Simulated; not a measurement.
# Cu2As2O7, r2SCAN: a self-consistent calculation at fixed positions

Program: an electronic-structure code (development build), plane waves with its own PAW datasets. The cell is disordered. It was generated, and needn't be a real material.

## Input

Lengths are in Å, energies in eV and positions fractional. Keys for the starting density, mixing and convergence are left out.

```yaml
crystal:
  lattice:
    - [5.990542, 0.126946, 0.072892]
    - [-0.065717, 4.708813, -0.654915]
    - [-0.913912, -0.862185, 5.367077]
  atoms:
    - { symbol: Cu, position: [0.491036, 0.106008, 0.160184] }
    - { symbol: Cu, position: [0.956285, 0.441291, 0.963457] }
    - { symbol: As, position: [0.096822, 0.984, 0.358123] }
    - { symbol: As, position: [0.734633, 0.924492, 0.598654] }
    - { symbol: O, position: [0.387218, 0.651314, 0.430112] }
    - { symbol: O, position: [0.132936, 0.805647, 0.775269] }
    - { symbol: O, position: [0.078213, 0.504654, 0.429667] }
    - { symbol: O, position: [0.432895, 0.234691, 0.742168] }
    - { symbol: O, position: [0.782192, 0.403284, 0.512359] }
    - { symbol: O, position: [0.587132, 0.649092, 0.842254] }
    - { symbol: O, position: [0.368471, 0.564318, 0.050373] }
kpoints:
  mp_grid: { grid: [3, 4, 4], shift: [0.0, 0.0, 0.0] }
magnetization:
  spin_polarized: false
scf:
  occupations: { method: tetrahedron }
  lower_state_search: "off"
hamiltonian:
  pseudopotentials: { kind: paw }
  xc: r2scan
basis:
  ecutwfc: 500
```

## Result

- Free energy: -26941.2210 eV per cell, -2449.2019 eV per atom (its zero depends on the PAW datasets)
- Valence electrons: 110
- k-points at the start of the run: 26
- Spin: not polarised

Electrons near each atom are the smooth valence density's integral over a sphere (radii in Å: Cu 1.40, As 1.40, O 0.95). The spheres may overlap, only waves up to 11 Å⁻¹ are summed, and the values aren't ionic charges.

| Atom | Electrons |
|---|---|
| Cu 1 | 17.83 |
| Cu 2 | 17.87 |
| As 3 | 13.41 |
| As 4 | 13.45 |
| O 5 | 5.30 |
| O 6 | 5.28 |
| O 7 | 5.28 |
| O 8 | 5.28 |
| O 9 | 5.35 |
| O 10 | 5.28 |
| O 11 | 5.25 |

Long-wave Fourier components of the smooth valence density, as its integral over the cell times exp(-iG·r), in electrons:

| h k l | d, Å | Re | Im |
|---|---|---|---|
| 1 0 0 | 5.913 | 0.77 | 0.93 |
| 0 0 1 | 5.211 | 1.04 | -3.49 |
| 0 1 0 | 4.551 | 2.24 | -2.07 |
| 1 0 -1 | 4.268 | 9.16 | -9.13 |
| 0 1 -1 | 4.059 | -8.21 | 1.07 |
| 1 -1 0 | 3.682 | -17.7 | -4.82 |
| 1 0 1 | 3.628 | -17.7 | 1.54 |
| 1 1 0 | 3.536 | -12.2 | 3.38 |
| 1 1 -1 | 3.495 | -16.9 | -3.92 |
| 1 -1 1 | 3.215 | -26.2 | 0.41 |
| 0 1 1 | 3.022 | -24.3 | -22.1 |
| 2 0 0 | 2.956 | 23.5 | -0.08 |
| 1 -1 -1 | 2.834 | -9.23 | -11.3 |
| 2 0 -1 | 2.772 | 26.9 | 28.1 |

This state isn't known to be the ground state.
